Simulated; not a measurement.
# H4I6O2K2, r2SCAN: a self-consistent calculation at fixed positions

Program: an electronic-structure code (development build), plane waves with its own PAW datasets. The cell is strained, with displaced atoms. It was generated, and needn't be a real material.

## Input

Lengths are in Å, energies in eV and positions fractional. Keys for the starting density, mixing and convergence are left out.

```yaml
crystal:
  lattice:
    - [4.556313, 0.212007, -0.074023]
    - [0.46015, 9.945192, -0.005749]
    - [0.173102, 0.00954, 8.628629]
  atoms:
    - { symbol: H, position: [0.387718, 0.787852, 0.37274] }
    - { symbol: H, position: [0.884716, 0.208727, 0.872515] }
    - { symbol: H, position: [0.374293, 0.652174, 0.336499] }
    - { symbol: H, position: [0.876421, 0.351394, 0.838083] }
    - { symbol: I, position: [0.390297, 0.02897, 0.999614] }
    - { symbol: I, position: [0.888173, 0.968749, 0.502677] }
    - { symbol: O, position: [0.397888, 0.732456, 0.297016] }
    - { symbol: O, position: [0.895867, 0.265686, 0.787288] }
    - { symbol: I, position: [0.922981, 0.45605, 0.405309] }
    - { symbol: I, position: [0.424829, 0.547799, 0.906887] }
    - { symbol: K, position: [0.897013, 0.763264, 0.121234] }
    - { symbol: K, position: [0.398508, 0.236075, 0.624908] }
    - { symbol: I, position: [0.166626, 0.240279, 0.201791] }
    - { symbol: I, position: [0.662022, 0.758749, 0.701956] }
kpoints:
  mp_grid: { grid: [4, 2, 2], shift: [0.0, 0.0, 0.5] }
magnetization:
  spin_polarized: false
scf:
  occupations: { method: fermi_dirac }
  lower_state_search: "off"
hamiltonian:
  pseudopotentials: { kind: paw }
  xc: r2scan
basis:
  ecutwfc: 500
```

## Result

- Free energy: -49461.2996 eV per cell, -3532.9500 eV per atom (its zero depends on the PAW datasets)
- Energy extrapolated to zero smearing: -49461.2995 eV per cell
- Valence electrons: 136
- k-points at the start of the run: 8
- Spin: not polarised

Electrons near each atom are the smooth valence density's integral over a sphere (radii in Å: H 0.66, I 1.40, O 0.95, K 1.40). The spheres may overlap, only waves up to 11 Å⁻¹ are summed, and the values aren't ionic charges.

| Atom | Electrons |
|---|---|
| H 1 | 1.40 |
| H 2 | 1.15 |
| H 3 | 1.30 |
| H 4 | 1.08 |
| I 5 | 15.09 |
| I 6 | 15.06 |
| O 7 | 6.21 |
| O 8 | 6.06 |
| I 9 | 15.09 |
| I 10 | 15.06 |
| K 11 | 7.82 |
| K 12 | 7.83 |
| I 13 | 15.01 |
| I 14 | 14.97 |

Long-wave Fourier components of the smooth valence density, as the integral over the cell of the density times exp(-iG·r), in electrons:

| h k l | d, Å | Re | Im |
|---|---|---|---|
| 0 1 0 | 9.913 | 2.17 | 0.62 |
| 0 0 1 | 8.630 | -0.11 | 0.39 |
| 0 1 1 | 6.513 | -9.26 | -0.85 |
| 0 1 -1 | 6.506 | 9.52 | -1.79 |
| 0 2 0 | 4.957 | -4.65 | -0.56 |
| 1 0 0 | 4.542 | -0.61 | 0.18 |
| 0 0 2 | 4.315 | 4.93 | 3.81 |
| 0 2 1 | 4.300 | 3.83 | -19.9 |
| 0 2 -1 | 4.296 | -3.59 | -19.5 |
| 1 1 0 | 4.282 | -21.4 | -15.8 |
| 1 0 1 | 4.026 | -39.4 | -45.4 |
| 1 0 -1 | 4.013 | -7.13 | -2.08 |
| 1 -1 0 | 3.992 | 20.3 | 15.1 |
| 0 1 2 | 3.958 | 14.5 | -24.0 |

This state isn't known to be the ground state.
